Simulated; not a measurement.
# SbO6EuBa2, r2SCAN: a self-consistent calculation at fixed positions

Program: an electronic-structure code (development build), plane waves with its own PAW datasets. The cell is strained, with displaced atoms. It was generated, and needn't be a real material.

## Input

Lengths are in Å, energies in eV and positions fractional. Keys for the starting density, mixing and convergence are left out.

```yaml
crystal:
  lattice:
    - [-0.060351, 4.249823, 4.427358]
    - [4.334968, -0.039899, 4.406906]
    - [4.383262, 4.277665, -0.088192]
  atoms:
    - { symbol: Sb, position: [0.99704, 0.994513, 0.006952] }
    - { symbol: O, position: [0.771967, 0.231479, 0.227184] }
    - { symbol: O, position: [0.248256, 0.761705, 0.234151] }
    - { symbol: O, position: [0.233031, 0.766063, 0.769546] }
    - { symbol: O, position: [0.758572, 0.230293, 0.764111] }
    - { symbol: O, position: [0.238621, 0.235892, 0.767841] }
    - { symbol: O, position: [0.764634, 0.765414, 0.235909] }
    - { symbol: Eu, position: [0.501654, 0.499706, 0.497531] }
    - { symbol: Ba, position: [0.237687, 0.247577, 0.261612] }
    - { symbol: Ba, position: [0.759132, 0.740376, 0.75812] }
kpoints:
  mp_grid: { grid: [4, 4, 4], shift: [0.5, 0.0, 0.5] }
magnetization:
  spin_polarized: false
scf:
  occupations: { method: gaussian, width: 0.0297 }
  lower_state_search: standard
hamiltonian:
  pseudopotentials: { kind: paw }
  xc: r2scan
basis:
  ecutwfc: 500
```

## Result

- Free energy: -30624.7501 eV per cell, -3062.4750 eV per atom (its zero depends on the PAW datasets)
- Energy extrapolated to zero smearing: -30624.7501 eV per cell
- Valence electrons: 88
- k-points at the start of the run: 32
- Spin: not polarised

Electrons near each atom are the smooth valence density's integral over a sphere (radii in Å: Sb 1.40, O 0.95, Eu 1.40, Ba 1.40). The spheres may overlap, only waves up to 11 Å⁻¹ are summed, and the values aren't ionic charges.

| Atom | Electrons |
|---|---|
| Sb 1 | 13.47 |
| O 2 | 5.70 |
| O 3 | 5.71 |
| O 4 | 5.68 |
| O 5 | 5.69 |
| O 6 | 5.65 |
| O 7 | 5.68 |
| Eu 8 | 14.80 |
| Ba 9 | 7.30 |
| Ba 10 | 7.30 |

Long-wave Fourier components of the smooth valence density, as its integral over the cell times exp(-iG·r), in electrons:

| h k l | d, Å | Re | Im |
|---|---|---|---|
| 0 0 1 | 5.115 | 1.98 | -0.67 |
| 1 0 0 | 5.072 | 1.97 | 0.31 |
| 0 1 0 | 5.043 | 1.52 | 0.38 |
| 1 1 1 | 4.982 | 0.50 | 0.00 |
| 1 1 0 | 4.460 | 23.1 | 0.03 |
| 0 1 1 | 4.388 | 23.2 | 0.36 |
| 1 0 1 | 4.283 | 22.9 | 0.25 |
| 1 0 -1 | 3.167 | 17.4 | 0.81 |
| 0 1 -1 | 3.114 | 17.0 | 1.01 |
| 1 2 1 | 3.090 | 16.9 | 1.15 |
| 1 -1 0 | 3.070 | 16.7 | 0.13 |
| 2 1 1 | 3.066 | 16.4 | 0.51 |
| 1 1 2 | 3.061 | 16.6 | -1.22 |
| 1 1 -1 | 2.705 | -0.14 | 1.00 |

This state isn't known to be the ground state.
